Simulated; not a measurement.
# Dy2Te2, a composed functional +U: a self-consistent calculation at fixed positions

Program: an electronic-structure code (development build), plane waves with its own PAW datasets. The cell is strained, with displaced atoms. It was generated, and needn't be a real material.

## Input

Lengths are in Å, energies in eV and positions fractional. Keys for the starting density, mixing and convergence are left out.

```yaml
crystal:
  lattice:
    - [-3.095914, 0.034273, 3.138363]
    - [3.048972, 0.015589, 3.091422]
    - [-0.018685, 5.915421, 0.049862]
  atoms:
    - { symbol: Dy, position: [0.00839, 0.026, 0.955322] }
    - { symbol: Dy, position: [0.584274, 0.421511, 0.515701] }
    - { symbol: Te, position: [0.004323, 0.007154, 0.484664] }
    - { symbol: Te, position: [0.49056, 0.484392, 0.014222] }
kpoints:
  mp_grid: { grid: [4, 4, 3], shift: [0.5, 0.0, 0.0] }
magnetization:
  spin_polarized: false
scf:
  occupations: { method: fermi_dirac }
hamiltonian:
  pseudopotentials: { kind: paw }
  xc: { exchange: { slater: 0.55, rpbe: 0.45 }, correlation: lda }
  hubbard:
    projectors: all-electron-ortho-atomic
    sites: [{ species: Dy, l: f, u_eff: 4.32 }]
basis:
  ecutwfc: 420
```

## Result

- Free energy: -34901.4843 eV per cell, -8725.3711 eV per atom (its zero depends on the PAW datasets)
- Energy extrapolated to zero smearing: -34901.4732 eV per cell
- Valence electrons: 72
- k-points at the start of the run: 24
- Spin: not polarised

Electrons near each atom are the smooth valence density's integral over a sphere (radii in Å: Dy 1.40, Te 1.40). The spheres may overlap, only waves up to 11 Å⁻¹ are summed, and the values aren't ionic charges.

| Atom | Electrons |
|---|---|
| Dy 1 | 18.06 |
| Dy 2 | 18.14 |
| Te 3 | 14.49 |
| Te 4 | 14.38 |

Eigenvalues of the Hubbard occupation matrices (for one spin):

- Dy 1 4f: 0.00 0.00 0.98 0.99 0.99 0.99 1.00
- Dy 2 4f: 0.00 0.01 0.98 0.98 0.99 1.00 1.00

Long-wave Fourier components of the smooth valence density, as its integral over the cell times exp(-iG·r), in electrons:

| h k l | d, Å | Re | Im |
|---|---|---|---|
| 0 0 1 | 5.915 | -0.59 | 3.98 |
| 1 0 0 | 4.408 | 2.15 | 6.09 |
| 0 1 0 | 4.341 | 1.71 | -11.8 |
| 1 0 1 | 3.561 | 3.64 | -5.59 |
| 0 1 1 | 3.512 | 5.56 | 6.46 |
| 1 0 -1 | 3.508 | 4.84 | -10.8 |
| 0 1 -1 | 3.488 | 3.23 | 1.31 |
| 1 1 0 | 3.114 | 45.4 | -2.45 |
| 1 -1 0 | 3.072 | 39.0 | -9.81 |
| 0 0 2 | 2.957 | 41.5 | 4.36 |
| 1 1 1 | 2.774 | 0.01 | 2.83 |
| 1 1 -1 | 2.737 | -1.64 | -2.90 |
| 1 -1 1 | 2.733 | 5.88 | 13.2 |
| 1 -1 -1 | 2.720 | 4.60 | 8.50 |

This state isn't known to be the ground state.
